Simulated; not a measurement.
# ONi, PBE +U: a self-consistent calculation at fixed positions

Program: an electronic-structure code (development build), plane waves with its own PAW datasets. The cell is a known structure type with other elements put in, then strained and with its atoms displaced. It was generated, and needn't be a real material.

## Input

Lengths are in Å, energies in eV and positions fractional. Keys for the starting density, mixing and convergence are left out.

```yaml
crystal:
  lattice:
    - [2.530246, 0.015577, -0.006927]
    - [0.015577, 2.5271, 0.027418]
    - [-0.006927, 0.027418, 2.520902]
  atoms:
    - { symbol: O, position: [0.501103, 0.504294, 0.484291] }
    - { symbol: Ni, position: [0.045958, 0.994147, 0.007198] }
kpoints:
  mp_grid: { grid: [7, 7, 7], shift: [0.0, 0.0, 0.0] }
magnetization:
  spin_polarized: false
scf:
  occupations: { method: gaussian, width: 0.0279 }
  lower_state_search: "off"
hamiltonian:
  pseudopotentials: { kind: paw }
  xc: pbe
  hubbard:
    projectors: all-electron-ortho-atomic
    sites: [{ species: Ni, l: d, u_eff: 6.31 }]
basis:
  ecutwfc: 420
```

## Result

- Free energy: -6401.2393 eV per cell, -3200.6196 eV per atom (its zero depends on the PAW datasets)
- Energy extrapolated to zero smearing: -6401.2390 eV per cell
- Valence electrons: 24
- k-points at the start of the run: 172
- Spin: not polarised

Electrons near each atom are the smooth valence density's integral over a sphere (radii in Å: O 0.95, Ni 1.38). The spheres may overlap, only waves up to 11 Å⁻¹ are summed, and the values aren't ionic charges.

| Atom | Electrons |
|---|---|
| O 1 | 5.58 |
| Ni 2 | 17.94 |

Eigenvalues of the Hubbard occupation matrices (for one spin):

- Ni 2 3d: 0.52 0.92 0.93 0.98 0.99

Long-wave Fourier components of the smooth valence density, as its integral over the cell times exp(-iG·r), in electrons:

| h k l | d, Å | Re | Im |
|---|---|---|---|
| 1 0 0 | 2.530 | 8.03 | -3.51 |
| 0 1 0 | 2.526 | 8.60 | 0.57 |
| 0 0 1 | 2.520 | 8.59 | -0.95 |
| 0 1 1 | 1.804 | 12.2 | 0.10 |
| 1 1 0 | 1.799 | 11.8 | -2.47 |
| 1 0 -1 | 1.791 | 11.7 | -2.55 |
| 1 0 1 | 1.781 | 11.5 | -2.94 |
| 1 -1 0 | 1.777 | 11.5 | -3.02 |
| 0 1 -1 | 1.765 | 11.9 | 0.48 |
| 1 1 1 | 1.472 | 5.67 | -2.37 |
| 1 -1 -1 | 1.466 | 5.66 | -1.98 |
| 1 1 -1 | 1.456 | 5.75 | -1.32 |
| 1 -1 1 | 1.439 | 5.45 | -2.92 |
| 2 0 0 | 1.265 | 6.27 | -3.37 |

This state isn't known to be the ground state.
